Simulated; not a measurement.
# F6FeIn, a composed functional: a self-consistent calculation at fixed positions

Program: an electronic-structure code (development build), plane waves with its own PAW datasets. The cell is a known structure type with other elements put in, then strained and with its atoms displaced. It was generated, and needn't be a real material.

## Input

Lengths are in Å, energies in eV and positions fractional. Keys for the starting density, mixing and convergence are left out.

```yaml
crystal:
  lattice:
    - [5.28021, -0.001558, -0.00423]
    - [-2.641454, 4.559264, 0.005499]
    - [-2.644318, 1.52375, 4.71392]
  atoms:
    - { symbol: F, position: [0.456412, 0.007724, 0.275447] }
    - { symbol: F, position: [0.039609, 0.196067, 0.221493] }
    - { symbol: F, position: [0.799115, 0.622665, 0.22275] }
    - { symbol: F, position: [0.578669, 0.054241, 0.747792] }
    - { symbol: F, position: [0.980831, 0.806379, 0.755717] }
    - { symbol: F, position: [0.227272, 0.431733, 0.782633] }
    - { symbol: Fe, position: [0.533118, 0.513333, 0.54836] }
    - { symbol: In, position: [0.000281, 0.964629, 0.986263] }
kpoints:
  mp_grid: { grid: [4, 4, 4], shift: [0.5, 0.0, 0.0] }
magnetization:
  spin_polarized: false
scf:
  occupations: { method: gaussian, width: 0.0956 }
  lower_state_search: "off"
hamiltonian:
  pseudopotentials: { kind: paw }
  xc: { exchange: r2scan, correlation: pbe }
basis:
  ecutwfc: 500
```

## Result

- Free energy: -14949.6382 eV per cell, -1868.7048 eV per atom (its zero depends on the PAW datasets)
- Energy extrapolated to zero smearing: -14949.6079 eV per cell
- Valence electrons: 71
- k-points at the start of the run: 32
- Spin: not polarised

Electrons near each atom are the smooth valence density's integral over a sphere (radii in Å: F 0.96, Fe 1.40, In 1.40). The spheres may overlap, only waves up to 11 Å⁻¹ are summed, and the values aren't ionic charges.

| Atom | Electrons |
|---|---|
| F 1 | 6.63 |
| F 2 | 6.65 |
| F 3 | 6.80 |
| F 4 | 6.66 |
| F 5 | 6.82 |
| F 6 | 6.66 |
| Fe 7 | 14.45 |
| In 8 | 12.41 |

Long-wave Fourier components of the smooth valence density, as its integral over the cell times exp(-iG·r), in electrons:

| h k l | d, Å | Re | Im |
|---|---|---|---|
| 0 0 1 | 4.711 | -0.22 | 4.89 |
| 1 -1 -1 | 4.351 | 2.57 | -1.93 |
| 1 0 0 | 4.346 | 0.37 | 2.94 |
| 0 1 0 | 4.337 | 2.58 | 2.45 |
| 1 0 -1 | 3.837 | 18.9 | 0.52 |
| 1 -1 0 | 3.834 | 19.7 | -4.47 |
| 0 1 1 | 3.833 | 14.4 | -3.86 |
| 1 -1 -2 | 2.798 | 18.4 | 5.99 |
| 1 0 1 | 2.794 | 23.0 | -5.16 |
| 0 1 -1 | 2.791 | 17.8 | 3.94 |
| 2 -1 -1 | 2.640 | 3.88 | -1.38 |
| 1 -2 -1 | 2.635 | 2.16 | -1.01 |
| 1 1 0 | 2.633 | 2.60 | 2.87 |
| 1 0 -2 | 2.404 | -8.92 | -2.66 |

This state isn't known to be the ground state.
